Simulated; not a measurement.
# NiSnF6, PBE +U: a self-consistent calculation at fixed positions

Program: an electronic-structure code (development build), plane waves with its own PAW datasets. The cell is a slab in vacuum. It was generated, and needn't be a real material.

## Input

Lengths are in Å, energies in eV and positions fractional. Keys for the starting density, mixing and convergence are left out.

```yaml
crystal:
  lattice:
    - [7.484171, 0.0, 0.0]
    - [-0.047789, -5.099679, 0.0]
    - [0.0, 0.0, 14.882133]
  atoms:
    - { symbol: Ni, position: [0.391312, 0.135568, 0.031571] }
    - { symbol: Sn, position: [0.920314, 0.072649, 0.027394] }
    - { symbol: F, position: [0.813568, 0.934135, 0.154362] }
    - { symbol: F, position: [0.04124, 0.367575, 0.08437] }
    - { symbol: F, position: [0.12981, 0.849277, 0.017843] }
    - { symbol: F, position: [0.529177, 0.668427, 0.078298] }
    - { symbol: F, position: [0.315807, 0.25613, 0.163629] }
    - { symbol: F, position: [0.738179, 0.301501, 0.003089] }
kpoints:
  mp_grid: { grid: [3, 4, 1], shift: [0.0, 0.0, 0.0] }
magnetization:
  spin_polarized: true
scf:
  occupations: { method: fermi_dirac, width: 0.1119 }
hamiltonian:
  pseudopotentials: { kind: paw }
  xc: pbe
  hubbard: { projectors: atomic, sites: [{ species: Ni, l: d, u_eff: 5.41 }] }
basis:
  ecutwfc: 420
```

## Result

- Free energy: -16704.5810 eV per cell, -2088.0726 eV per atom (its zero depends on the PAW datasets)
- Energy extrapolated to zero smearing: -16704.4917 eV per cell
- Valence electrons: 74
- k-points at the start of the run: 7
- Spin: collinear
- Total spin moment of the cell: about 2.1 μB

Electrons near each atom are the smooth valence density's integral over a sphere (radii in Å: Ni 1.38, Sn 1.40, F 0.96). The spheres may overlap, only waves up to 11 Å⁻¹ are summed, and the values aren't ionic charges. The spin moments are the program's own, from other spheres that don't overlap.

| Atom | Electrons | Spin moment, μB |
|---|---|---|
| Ni 1 | 16.44 | 1.56 |
| Sn 2 | 12.66 | 0.00 |
| F 3 | 6.55 | 0.01 |
| F 4 | 6.66 | 0.01 |
| F 5 | 6.65 | 0.00 |
| F 6 | 6.47 | 0.19 |
| F 7 | 6.48 | 0.32 |
| F 8 | 6.71 | -0.01 |

Eigenvalues of the Hubbard occupation matrices (spin up; spin down):

- Ni 1 3d: 1.00 1.00 1.00 1.00 1.00; 0.03 0.36 1.00 1.00 1.00

Long-wave Fourier components of the smooth valence density, as the integral over the cell of the density times exp(-iG·r), in electrons:

| h k l | d, Å | Re | Im |
|---|---|---|---|
| 0 0 1 | 14.882 | 63.9 | -25.6 |
| 1 0 0 | 7.484 | 1.57 | -3.31 |
| 0 0 2 | 7.441 | 41.5 | -36.6 |
| 1 0 1 | 6.686 | -0.37 | -2.56 |
| 1 0 -1 | 6.686 | 3.54 | -3.06 |
| 1 0 2 | 5.277 | -1.59 | -1.58 |
| 1 0 -2 | 5.277 | 4.49 | -2.25 |
| 0 1 0 | 5.100 | 19.8 | -20.3 |
| 0 0 3 | 4.961 | 22.5 | -31.4 |
| 0 1 1 | 4.824 | 11.8 | -22.9 |
| 0 1 -1 | 4.824 | 23.4 | -12.8 |
| 1 -1 0 | 4.233 | 9.67 | -3.03 |
| 0 1 2 | 4.207 | 5.69 | -19.2 |
| 0 1 -2 | 4.207 | 20.9 | -6.21 |

This state isn't known to be the ground state.
